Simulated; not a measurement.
# MnCaP2Li2, r2SCAN: a self-consistent calculation at fixed positions

Program: an electronic-structure code (development build), plane waves with its own PAW datasets. The cell is a crystal's, with a point defect. It was generated, and needn't be a real material.

## Input

Lengths are in Å, energies in eV and positions fractional. Keys for the starting density, mixing and convergence are left out.

```yaml
crystal:
  lattice:
    - [4.380413, -0.116798, 0.053803]
    - [-0.116798, 4.318681, 0.008605]
    - [0.077548, 0.012402, 6.076477]
  atoms:
    - { symbol: Mn, position: [0.009247, 0.995744, 0.033066] }
    - { symbol: Ca, position: [0.476386, 0.47241, 0.997404] }
    - { symbol: P, position: [0.950189, 0.502362, 0.754027] }
    - { symbol: P, position: [0.517252, 0.024623, 0.202767] }
    - { symbol: Li, position: [0.013512, 0.041361, 0.476298] }
    - { symbol: Li, position: [0.475752, 0.505278, 0.49207] }
kpoints:
  mp_grid: { grid: [4, 4, 3], shift: [0.0, 0.0, 0.0] }
magnetization:
  spin_polarized: true
scf:
  occupations: { method: fermi_dirac, width: 0.0298 }
hamiltonian:
  pseudopotentials: { kind: paw }
  xc: r2scan
total_charge: 1
basis:
  ecutwfc: 500
```

## Result

- Free energy: -7663.1279 eV per cell, -1277.1880 eV per atom (its zero depends on the PAW datasets)
- Energy extrapolated to zero smearing: -7663.1252 eV per cell
- Valence electrons: 40
- k-points at the start of the run: 26
- Spin: collinear
- Total spin moment of the cell: about 4.0 μB

Electrons near each atom are the smooth valence density's integral over a sphere (radii in Å: Mn 1.40, Ca 1.40, P 1.39, Li 1.40). The spheres may overlap, only waves up to 11 Å⁻¹ are summed, and the values aren't ionic charges. The spin moments are the program's own, from other spheres that don't overlap.

| Atom | Electrons | Spin moment, μB |
|---|---|---|
| Mn 1 | 13.99 | 3.95 |
| Ca 2 | 8.84 | 0.01 |
| P 3 | 4.38 | -0.21 |
| P 4 | 4.70 | -0.09 |
| Li 5 | 2.51 | 0.00 |
| Li 6 | 2.55 | 0.01 |

Long-wave Fourier components of the smooth valence density, as its integral over the cell times exp(-iG·r), in electrons:

| h k l | d, Å | Re | Im |
|---|---|---|---|
| 0 0 1 | 6.075 | 17.8 | -2.92 |
| 1 0 0 | 4.375 | 4.78 | -0.94 |
| 0 1 0 | 4.314 | 4.88 | -1.87 |
| 1 0 1 | 3.593 | 3.30 | 1.22 |
| 0 1 1 | 3.526 | 5.03 | -7.93 |
| 0 1 -1 | 3.509 | 5.85 | 6.91 |
| 1 0 -1 | 3.508 | 4.60 | -3.08 |
| 1 -1 0 | 3.158 | 16.2 | -1.11 |
| 0 0 2 | 3.038 | 15.4 | -4.27 |
| 1 1 0 | 2.992 | 15.7 | 0.98 |
| 1 -1 1 | 2.819 | 11.2 | -3.90 |
| 1 -1 -1 | 2.785 | 10.6 | 0.62 |
| 1 1 1 | 2.707 | 11.1 | -0.45 |
| 1 1 -1 | 2.663 | 9.80 | 4.01 |

This state isn't known to be the ground state.
